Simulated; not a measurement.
# CeAl2, a composed functional: a self-consistent calculation at fixed positions

Program: an electronic-structure code (development build), plane waves with its own PAW datasets. The system is an isolated atom, molecule or cluster in a periodic box.

## Input

Lengths are in Å, energies in eV and positions fractional. Keys for the starting density, mixing and convergence are left out.

```yaml
crystal:
  lattice:
    - [16.077395, 0.0, 0.0]
    - [0.0, 16.077395, 0.0]
    - [0.0, 0.0, 16.077395]
  atoms:
    - { symbol: Ce, position: [0.5, 0.5, 0.5] }
    - { symbol: Al, position: [0.38956075, 0.633158773, 0.60483389] }
    - { symbol: Al, position: [0.542878992, 0.366841227, 0.645486814] }
kpoints:
  mp_grid: { grid: [1, 1, 1], shift: [0.0, 0.0, 0.0] }
magnetization:
  spin_polarized: false
scf:
  occupations: { method: fermi_dirac }
  lower_state_search: "off"
hamiltonian:
  pseudopotentials: { kind: paw }
  xc: { exchange: { pbe: 0.89, rpw86: 0.11 }, correlation: pbe }
basis:
  ecutwfc: 420
```

## Result

- Free energy: -7650.8208 eV per cell, -2550.2736 eV per atom (its zero depends on the PAW datasets)
- Energy extrapolated to zero smearing: -7650.3964 eV per cell
- Valence electrons: 18
- k-points at the start of the run: 1
- Spin: not polarised

Electrons near each atom are the smooth valence density's integral over a sphere (radii in Å: Ce 1.40, Al 1.40). The spheres may overlap, only waves up to 11 Å⁻¹ are summed, and the values aren't ionic charges.

| Atom | Electrons |
|---|---|
| Ce 1 | 9.28 |
| Al 2 | 1.60 |
| Al 3 | 1.60 |

Long-wave Fourier components of the smooth valence density, as its integral over the cell times exp(-iG·r), in electrons:

| h k l | d, Å | Re | Im |
|---|---|---|---|
| 0 0 1 | 16.077 | -15.4 | 4.17 |
| 0 1 0 | 16.077 | -15.2 | 0.00 |
| 1 0 0 | 16.077 | -16.4 | -1.11 |
| 0 1 1 | 11.368 | 13.8 | -3.01 |
| 0 1 -1 | 11.368 | 13.0 | 2.28 |
| 1 0 1 | 11.368 | 14.7 | -2.49 |
| 1 0 -1 | 11.368 | 13.6 | 4.40 |
| 1 1 0 | 11.368 | 15.9 | 1.10 |
| 1 -1 0 | 11.368 | 12.2 | 0.31 |
| 1 1 1 | 9.282 | -14.7 | 2.77 |
| 1 1 -1 | 9.282 | -12.9 | -3.90 |
| 1 -1 1 | 9.282 | -11.0 | 0.42 |
| 1 -1 -1 | 9.282 | -11.4 | -1.70 |
| 0 0 2 | 8.039 | 10.0 | -4.76 |

This state isn't known to be the ground state.
